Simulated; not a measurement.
# La2Pd2K2O6, r2SCAN: a self-consistent calculation at fixed positions

Program: an electronic-structure code (development build), plane waves with its own PAW datasets. The cell is a slab in vacuum. It was generated, and needn't be a real material.

## Input

Lengths are in Å, energies in eV and positions fractional. Keys for the starting density, mixing and convergence are left out.

```yaml
crystal:
  lattice:
    - [8.800152, 0.0, 0.0]
    - [1.421412, 7.329114, 0.0]
    - [0.0, 0.0, 18.65396716]
  atoms:
    - { symbol: La, position: [0.552797, 0.844776, 0.54384423] }
    - { symbol: La, position: [0.921871, 0.010983, 0.53758815] }
    - { symbol: Pd, position: [0.235379, 0.179577, 0.52976847] }
    - { symbol: Pd, position: [0.23986, 0.714104, 0.5410566] }
    - { symbol: K, position: [0.902707, 0.53504, 0.52570878] }
    - { symbol: K, position: [0.531981, 0.368535, 0.54433285] }
    - { symbol: O, position: [0.738236, 0.842095, 0.46565146] }
    - { symbol: O, position: [0.415206, 0.090462, 0.46388995] }
    - { symbol: O, position: [0.049776, 0.785537, 0.45953138] }
    - { symbol: O, position: [0.086347, 0.183324, 0.45846699] }
    - { symbol: O, position: [0.407122, 0.679209, 0.45566715] }
    - { symbol: O, position: [0.754878, 0.244907, 0.4576689] }
kpoints:
  mp_grid: { grid: [2, 3, 1], shift: [0.0, 0.0, 0.0] }
magnetization:
  spin_polarized: false
scf:
  occupations: { method: fermi_dirac }
  lower_state_search: "off"
hamiltonian:
  pseudopotentials: { kind: paw }
  xc: r2scan
efield:
  axis: 3
  dipole_correction: true
basis:
  ecutwfc: 500
```

## Result

- Free energy: -32985.6546 eV per cell, -2748.8045 eV per atom (its zero depends on the PAW datasets)
- Energy extrapolated to zero smearing: -32985.5017 eV per cell
- Valence electrons: 112
- k-points at the start of the run: 4
- Spin: not polarised

Electrons near each atom are the smooth valence density's integral over a sphere (radii in Å: La 1.40, Pd 1.40, K 1.40, O 0.95). The spheres may overlap, only waves up to 11 Å⁻¹ are summed, and the values aren't ionic charges.

| Atom | Electrons |
|---|---|
| La 1 | 8.32 |
| La 2 | 8.20 |
| Pd 3 | 17.42 |
| Pd 4 | 17.07 |
| K 5 | 7.85 |
| K 6 | 7.87 |
| O 7 | 5.51 |
| O 8 | 5.42 |
| O 9 | 5.40 |
| O 10 | 5.46 |
| O 11 | 5.36 |
| O 12 | 5.35 |

Long-wave Fourier components of the smooth valence density, as its integral over the cell times exp(-iG·r), in electrons:

| h k l | d, Å | Re | Im |
|---|---|---|---|
| 0 0 1 | 18.654 | -107 | 7.54 |
| 0 0 2 | 9.327 | 93.3 | -13.4 |
| 1 0 0 | 8.639 | 1.12 | -19.6 |
| 1 0 1 | 7.839 | 3.32 | 17.8 |
| 1 0 -1 | 7.839 | -6.01 | 20.0 |
| 0 1 0 | 7.329 | 13.7 | 5.46 |
| 0 1 1 | 6.822 | -14.6 | -6.01 |
| 0 1 -1 | 6.822 | -11.5 | -3.89 |
| 1 0 2 | 6.338 | -6.93 | -14.9 |
| 1 0 -2 | 6.338 | 10.8 | -18.8 |
| 0 0 3 | 6.218 | -73.6 | 16.7 |
| 1 1 0 | 6.202 | 3.90 | -4.25 |
| 1 1 1 | 5.885 | -3.47 | 4.94 |
| 1 1 -1 | 5.885 | -3.10 | 3.36 |

This state isn't known to be the ground state.
